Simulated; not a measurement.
# Se5B2STl2, a composed functional: a self-consistent calculation at fixed positions

Program: an electronic-structure code (development build), plane waves with its own PAW datasets. The cell is a crystal's, with a point defect. It was generated, and needn't be a real material.

## Input

Lengths are in Å, energies in eV and positions fractional. Keys for the starting density, mixing and convergence are left out.

```yaml
crystal:
  lattice:
    - [-2.915643, -0.017496, 6.322113]
    - [6.235989, 0.085442, -0.035571]
    - [1.744067, 6.336627, 3.163937]
  atoms:
    - { symbol: Se, position: [0.065542, 0.080167, 0.880681] }
    - { symbol: Se, position: [0.943848, 0.459077, 0.134479] }
    - { symbol: B, position: [0.731039, 0.802017, 0.054727] }
    - { symbol: B, position: [0.772147, 0.360665, 0.954798] }
    - { symbol: Se, position: [0.517107, 0.955707, 0.099411] }
    - { symbol: S, position: [0.628199, 0.570025, 0.887853] }
    - { symbol: Se, position: [0.686502, 0.569779, 0.339745] }
    - { symbol: Se, position: [0.029573, 0.417086, 0.656379] }
    - { symbol: Tl, position: [0.115132, 0.08957, 0.347447] }
    - { symbol: Tl, position: [0.46274, 0.937882, 0.650135] }
kpoints:
  mp_grid: { grid: [3, 4, 3], shift: [0.0, 0.5, 0.0] }
magnetization:
  spin_polarized: false
scf:
  occupations: { method: fermi_dirac, width: 0.0241 }
  lower_state_search: "off"
hamiltonian:
  pseudopotentials: { kind: paw }
  xc: { exchange: r2scan, correlation: pbesol }
total_charge: -2
basis:
  ecutwfc: 500
```

## Result

- Free energy: -51576.1482 eV per cell, -5157.6148 eV per atom (its zero depends on the PAW datasets)
- Energy extrapolated to zero smearing: -51576.1424 eV per cell
- Valence electrons: 120
- k-points at the start of the run: 18
- Spin: not polarised

Electrons near each atom are the smooth valence density's integral over a sphere (radii in Å: Se 1.40, B 1.15, S 1.32, Tl 1.40). The spheres may overlap, only waves up to 11 Å⁻¹ are summed, and the values aren't ionic charges.

| Atom | Electrons |
|---|---|
| Se 1 | 15.31 |
| Se 2 | 15.24 |
| B 3 | 2.99 |
| B 4 | 2.85 |
| Se 5 | 15.29 |
| S 6 | 5.45 |
| Se 7 | 15.20 |
| Se 8 | 15.11 |
| Tl 9 | 11.20 |
| Tl 10 | 11.20 |

Long-wave Fourier components of the smooth valence density, as its integral over the cell times exp(-iG·r), in electrons:

| h k l | d, Å | Re | Im |
|---|---|---|---|
| 0 0 1 | 6.301 | 11.9 | -6.60 |
| 1 0 1 | 5.655 | 16.9 | 13.9 |
| 1 0 0 | 5.623 | 15.0 | 9.75 |
| 1 -1 0 | 5.530 | -8.77 | 3.02 |
| 0 1 1 | 5.206 | 17.1 | 7.51 |
| 0 1 0 | 5.101 | 0.65 | -6.55 |
| 1 -1 -1 | 4.199 | 8.48 | 6.83 |
| 1 -1 1 | 4.114 | -19.3 | -1.35 |
| 1 1 1 | 3.528 | -8.05 | 3.98 |
| 1 0 2 | 3.507 | -7.66 | 7.86 |
| 1 0 -1 | 3.485 | -12.7 | -2.78 |
| 0 1 2 | 3.415 | 11.4 | 8.24 |
| 2 -1 0 | 3.329 | 18.3 | 3.23 |
| 0 1 -1 | 3.327 | 3.24 | -8.50 |

This state isn't known to be the ground state.
